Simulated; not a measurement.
# CsBiS2, r2SCAN: a self-consistent calculation at fixed positions

Program: an electronic-structure code (development build), plane waves with its own PAW datasets. The cell is a known structure type with other elements put in, at an estimated volume. It was generated, and needn't be a real material.

## Input

Lengths are in Å, energies in eV and positions fractional. Keys for the starting density, mixing and convergence are left out.

```yaml
crystal:
  lattice:
    - [2.137983, 3.703091, 0.0]
    - [-2.137983, 3.703091, 0.0]
    - [0.0, -2.468727, 7.59598]
  atoms:
    - { symbol: Cs, position: [0.5, 0.5, 0.5] }
    - { symbol: Bi, position: [0.0, 0.0, 0.0] }
    - { symbol: S, position: [0.2624, 0.2624, 0.7872] }
    - { symbol: S, position: [0.7376, 0.7376, 0.2128] }
kpoints:
  mp_grid: { grid: [5, 5, 3], shift: [0.5, 0.5, 0.5] }
magnetization:
  spin_polarized: false
scf:
  occupations: { method: fermi_dirac }
  lower_state_search: "off"
hamiltonian:
  pseudopotentials: { kind: paw }
  xc: r2scan
basis:
  ecutwfc: 500
```

## Result

- Free energy: -19911.9381 eV per cell, -4977.9845 eV per atom (its zero depends on the PAW datasets)
- Energy extrapolated to zero smearing: -19911.9381 eV per cell
- Valence electrons: 36
- k-points at the start of the run: 24
- Spin: not polarised

Electrons near each atom are the smooth valence density's integral over a sphere (radii in Å: Cs 1.40, Bi 1.40, S 1.32). The spheres may overlap, only waves up to 11 Å⁻¹ are summed, and the values aren't ionic charges.

| Atom | Electrons |
|---|---|
| Cs 1 | 6.73 |
| Bi 2 | 12.51 |
| S 3 | 5.24 |
| S 4 | 5.24 |

Long-wave Fourier components of the smooth valence density, as the integral over the cell of the density times exp(-iG·r), in electrons:

| h k l | d, Å | Re | Im |
|---|---|---|---|
| 0 0 1 | 7.596 | 8.34 | 0.00 |
| 0 0 2 | 3.798 | 7.38 | 0.00 |
| 0 1 0 | 3.655 | 4.59 | 0.00 |
| 1 1 -1 | 3.655 | 4.59 | 0.00 |
| 1 0 0 | 3.655 | 4.59 | 0.00 |
| 0 1 -1 | 3.522 | 6.34 | 0.00 |
| 1 1 0 | 3.522 | 6.33 | 0.00 |
| 1 0 -1 | 3.522 | 6.34 | 0.00 |
| 0 1 1 | 3.105 | 16.7 | 0.00 |
| 1 0 1 | 3.105 | 16.7 | 0.00 |
| 1 1 -2 | 3.105 | 16.7 | 0.00 |
| 1 1 1 | 2.874 | 2.92 | 0.00 |
| 0 1 -2 | 2.874 | 2.92 | 0.00 |
| 1 0 -2 | 2.874 | 2.92 | 0.00 |

This state isn't known to be the ground state.
